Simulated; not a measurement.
# Li2CuO2, a composed functional: a self-consistent calculation at fixed positions

Program: an electronic-structure code (development build), plane waves with its own PAW datasets. The cell matches entry 1006072 of the Crystallography Open Database, at 0.962 times its volume per atom.

## Input

Lengths are in Å, energies in eV and positions fractional. Keys for the starting density, mixing and convergence are left out.

```yaml
crystal:
  lattice:
    - [-1.80390133, 1.41184373, 4.62881294]
    - [1.80390133, -1.41184373, 4.62881294]
    - [1.80390133, 1.41184373, -4.62881294]
  atoms:
    - { symbol: Li, position: [0.2869, 0.7869, 0.5] }
    - { symbol: Li, position: [0.7131, 0.2131, 0.5] }
    - { symbol: Cu, position: [0.0, 0.5, 0.5] }
    - { symbol: O, position: [0.3577, 0.3577, 0.0] }
    - { symbol: O, position: [0.6423, 0.6423, 0.0] }
kpoints:
  mp_grid: { grid: [7, 5, 8], shift: [0.5, 0.5, 0.5] }
magnetization:
  spin_polarized: false
scf:
  occupations: { method: fermi_dirac }
  lower_state_search: "off"
hamiltonian:
  pseudopotentials: { kind: paw }
  xc: { exchange: rpw86, correlation: pbe }
basis:
  ecutwfc: 420
```

## Result

- Free energy: -8214.2499 eV per cell, -1642.8500 eV per atom (its zero depends on the PAW datasets)
- Energy extrapolated to zero smearing: -8214.2045 eV per cell
- Valence electrons: 37
- k-points at the start of the run: 140
- Spin: not polarised

Electrons near each atom are the smooth valence density's integral over a sphere (radii in Å: Li 1.40, Cu 1.40, O 0.95). The spheres may overlap, only waves up to 11 Å⁻¹ are summed, and the values aren't ionic charges.

| Atom | Electrons |
|---|---|
| Li 1 | 4.01 |
| Li 2 | 4.01 |
| Cu 3 | 19.23 |
| O 4 | 5.73 |
| O 5 | 5.73 |

Long-wave Fourier components of the smooth valence density, as its integral over the cell times exp(-iG·r), in electrons:

| h k l | d, Å | Re | Im |
|---|---|---|---|
| 1 1 -1 | 4.629 | 10.1 | 0.00 |
| 0 1 0 | 3.362 | -20.3 | 0.00 |
| 1 0 -1 | 3.362 | -20.3 | 0.00 |
| 0 1 -1 | 2.701 | 7.68 | 0.00 |
| 1 0 0 | 2.701 | 7.68 | 0.00 |
| 1 2 -1 | 2.345 | -8.17 | 0.00 |
| 2 1 -2 | 2.345 | -8.17 | 0.00 |
| 2 2 -2 | 2.314 | 8.06 | 0.00 |
| 0 0 1 | 2.224 | -8.57 | 0.00 |
| 1 -1 0 | 2.224 | -8.57 | 0.00 |
| 1 2 -2 | 2.083 | 19.6 | 0.00 |
| 2 1 -1 | 2.083 | 19.6 | 0.00 |
| 1 1 0 | 2.004 | -10.0 | 0.00 |
| 0 2 -1 | 2.004 | -10.0 | 0.00 |

This state isn't known to be the ground state.
